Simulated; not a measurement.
# NS2Cl6Sb, r2SCAN: a self-consistent calculation at fixed positions

Program: an electronic-structure code (development build), plane waves with its own PAW datasets. The cell is strained, with displaced atoms. It was generated, and needn't be a real material.

## Input

Lengths are in Å, energies in eV and positions fractional. Keys for the starting density, mixing and convergence are left out.

```yaml
crystal:
  lattice:
    - [0.012346, 0.102536, 6.88862]
    - [4.697982, -3.909749, 3.394591]
    - [4.554919, 3.75735, -3.378353]
  atoms:
    - { symbol: "N", position: [0.003536, 0.506105, 0.517233] }
    - { symbol: S, position: [0.186807, 0.315129, 0.663111] }
    - { symbol: S, position: [0.8162, 0.680977, 0.318538] }
    - { symbol: Cl, position: [0.302571, 0.698253, 0.292393] }
    - { symbol: Cl, position: [0.707389, 0.295308, 0.702476] }
    - { symbol: Sb, position: [0.998743, 0.998626, 0.00119] }
    - { symbol: Cl, position: [0.249415, 0.176786, 0.185471] }
    - { symbol: Cl, position: [0.244098, 0.834146, 0.823617] }
    - { symbol: Cl, position: [0.77365, 0.173784, 0.190865] }
    - { symbol: Cl, position: [0.750675, 0.822578, 0.813884] }
kpoints:
  mp_grid: { grid: [4, 3, 3], shift: [0.0, 0.5, 0.5] }
magnetization:
  spin_polarized: false
scf:
  occupations: { method: fermi_dirac, width: 0.1052 }
  lower_state_search: "off"
hamiltonian:
  pseudopotentials: { kind: paw }
  xc: r2scan
basis:
  ecutwfc: 500
```

## Result

- Free energy: -15200.0171 eV per cell, -1520.0017 eV per atom (its zero depends on the PAW datasets)
- Energy extrapolated to zero smearing: -15200.0171 eV per cell
- Valence electrons: 74
- k-points at the start of the run: 19
- Spin: not polarised

Electrons near each atom are the smooth valence density's integral over a sphere (radii in Å: N 1.02, S 1.32, Cl 1.28, Sb 1.40). The spheres may overlap, only waves up to 11 Å⁻¹ are summed, and the values aren't ionic charges.

| Atom | Electrons |
|---|---|
| N 1 | 5.82 |
| S 2 | 6.44 |
| S 3 | 6.03 |
| Cl 4 | 6.27 |
| Cl 5 | 6.27 |
| Sb 6 | 13.35 |
| Cl 7 | 6.23 |
| Cl 8 | 6.26 |
| Cl 9 | 6.26 |
| Cl 10 | 6.24 |

Long-wave Fourier components of the smooth valence density, as its integral over the cell times exp(-iG·r), in electrons:

| h k l | d, Å | Re | Im |
|---|---|---|---|
| 0 1 0 | 6.047 | 11.7 | 0.07 |
| 0 0 1 | 5.851 | 9.81 | -0.20 |
| 1 1 0 | 5.535 | 10.5 | -0.55 |
| 1 0 -1 | 5.512 | 10.9 | -0.08 |
| 1 0 0 | 5.230 | 17.5 | 0.02 |
| 1 1 -1 | 5.077 | 17.8 | 0.25 |
| 0 1 1 | 4.625 | 20.6 | 0.73 |
| 0 1 -1 | 3.882 | 20.4 | 0.71 |
| 1 -1 -1 | 3.498 | 11.9 | 0.37 |
| 1 2 0 | 3.462 | 13.2 | -0.79 |
| 2 1 -1 | 3.443 | 10.8 | 0.31 |
| 1 1 1 | 3.432 | 13.3 | -1.11 |
| 1 0 -2 | 3.377 | 13.3 | 0.36 |
| 1 -1 0 | 3.241 | 3.51 | 0.38 |

This state isn't known to be the ground state.
